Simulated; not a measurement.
# Br2P4Zn2, PBE: a self-consistent calculation at fixed positions

Program: an electronic-structure code (development build), plane waves with its own PAW datasets. The cell is a known structure type with other elements put in, at an estimated volume. It was generated, and needn't be a real material.

## Input

Lengths are in Å, energies in eV and positions fractional. Keys for the starting density, mixing and convergence are left out.

```yaml
crystal:
  lattice:
    - [0.0, 5.820315, 0.0]
    - [5.820315, 0.0, 0.0]
    - [2.910158, 2.910158, -5.820315]
  atoms:
    - { symbol: Br, position: [0.5, 0.5, 0.0] }
    - { symbol: Br, position: [0.25, 0.75, 0.5] }
    - { symbol: P, position: [0.375, 0.362, 0.75] }
    - { symbol: P, position: [0.638, 0.125, 0.25] }
    - { symbol: P, position: [0.875, 0.888, 0.75] }
    - { symbol: P, position: [0.112, 0.625, 0.25] }
    - { symbol: Zn, position: [0.0, 0.0, 0.0] }
    - { symbol: Zn, position: [0.75, 0.25, 0.5] }
kpoints:
  mp_grid: { grid: [4, 4, 3], shift: [0.5, 0.5, 0.5] }
magnetization:
  spin_polarized: false
scf:
  occupations: { method: methfessel_paxton, width: 0.0296 }
  lower_state_search: "off"
hamiltonian:
  pseudopotentials: { kind: paw }
  xc: pbe
basis:
  ecutwfc: 420
```

## Result

- Free energy: -15221.4700 eV per cell, -1902.6837 eV per atom (its zero depends on the PAW datasets)
- Energy extrapolated to zero smearing: -15221.4700 eV per cell
- Valence electrons: 58
- k-points at the start of the run: 16
- Spin: not polarised

Electrons near each atom are the smooth valence density's integral over a sphere (radii in Å: Br 1.40, P 1.39, Zn 1.40). The spheres may overlap, only waves up to 11 Å⁻¹ are summed, and the values aren't ionic charges.

| Atom | Electrons |
|---|---|
| Br 1 | 5.98 |
| Br 2 | 5.98 |
| P 3 | 4.24 |
| P 4 | 4.24 |
| P 5 | 4.24 |
| P 6 | 4.24 |
| Zn 7 | 11.25 |
| Zn 8 | 11.25 |

Long-wave Fourier components of the smooth valence density, as its integral over the cell times exp(-iG·r), in electrons:

| h k l | d, Å | Re | Im |
|---|---|---|---|
| 0 1 0 | 5.206 | 5.81 | -5.80 |
| 1 0 0 | 5.206 | 5.80 | 5.81 |
| 0 1 1 | 5.206 | 5.81 | 5.81 |
| 1 0 1 | 5.206 | 5.81 | -5.81 |
| 1 1 0 | 3.360 | 24.4 | 8.56 |
| 1 -1 1 | 3.360 | 24.4 | 8.56 |
| 1 -1 -1 | 3.360 | 24.4 | -8.56 |
| 1 1 2 | 3.360 | 24.4 | -8.56 |
| 0 1 -1 | 3.228 | 5.48 | 5.48 |
| 1 0 -1 | 3.228 | 5.48 | -5.48 |
| 0 1 2 | 3.228 | 5.48 | -5.48 |
| 1 0 2 | 3.228 | 5.48 | 5.48 |
| 0 0 2 | 2.910 | 15.4 | 0.00 |
| 0 2 1 | 2.910 | 15.3 | 0.00 |

This state isn't known to be the ground state.
